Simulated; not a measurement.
# GeAs, PBE: a self-consistent calculation at fixed positions

Program: an electronic-structure code (development build), plane waves with its own PAW datasets. The cell is a known structure type with other elements put in, then strained and with its atoms displaced. It was generated, and needn't be a real material.

## Input

Lengths are in Å, energies in eV and positions fractional. Keys for the starting density, mixing and convergence are left out.

```yaml
crystal:
  lattice:
    - [-0.104629, 2.653589, 2.634363]
    - [2.648913, -0.082011, 2.611744]
    - [2.674164, 2.656222, -0.107262]
  atoms:
    - { symbol: Ge, position: [0.047307, 0.004683, 0.959957] }
    - { symbol: As, position: [0.614873, 0.499382, 0.437282] }
kpoints:
  mp_grid: { grid: [6, 6, 6], shift: [0.5, 0.0, 0.5] }
magnetization:
  spin_polarized: false
scf:
  occupations: { method: fermi_dirac }
  lower_state_search: "off"
hamiltonian:
  pseudopotentials: { kind: paw }
  xc: pbe
basis:
  ecutwfc: 420
```

## Result

- Free energy: -9150.9094 eV per cell, -4575.4547 eV per atom (its zero depends on the PAW datasets)
- Energy extrapolated to zero smearing: -9150.8987 eV per cell
- Valence electrons: 29
- k-points at the start of the run: 108
- Spin: not polarised

Electrons near each atom are the smooth valence density's integral over a sphere (radii in Å: Ge 1.40, As 1.40). The spheres may overlap, only waves up to 11 Å⁻¹ are summed, and the values aren't ionic charges.

| Atom | Electrons |
|---|---|
| Ge 1 | 12.88 |
| As 2 | 14.10 |

Long-wave Fourier components of the smooth valence density, as its integral over the cell times exp(-iG·r), in electrons:

| h k l | d, Å | Re | Im |
|---|---|---|---|
| 0 0 1 | 3.164 | 0.00 | -1.53 |
| 1 0 0 | 3.158 | 1.68 | 3.96 |
| 0 1 0 | 3.124 | -0.48 | -0.34 |
| 1 1 1 | 2.999 | 0.09 | 2.47 |
| 0 1 1 | 2.711 | 17.4 | 5.62 |
| 1 0 1 | 2.694 | 17.8 | -3.41 |
| 1 1 0 | 2.673 | 15.5 | -8.96 |
| 1 0 -1 | 1.952 | 9.14 | -9.95 |
| 1 -1 0 | 1.941 | 12.0 | -6.46 |
| 0 1 -1 | 1.929 | 13.1 | -4.57 |
| 1 1 2 | 1.882 | 13.5 | 1.69 |
| 2 1 1 | 1.867 | 9.74 | -8.22 |
| 1 2 1 | 1.859 | 13.0 | -2.78 |
| 1 -1 -1 | 1.663 | 2.90 | 2.15 |

This state isn't known to be the ground state.
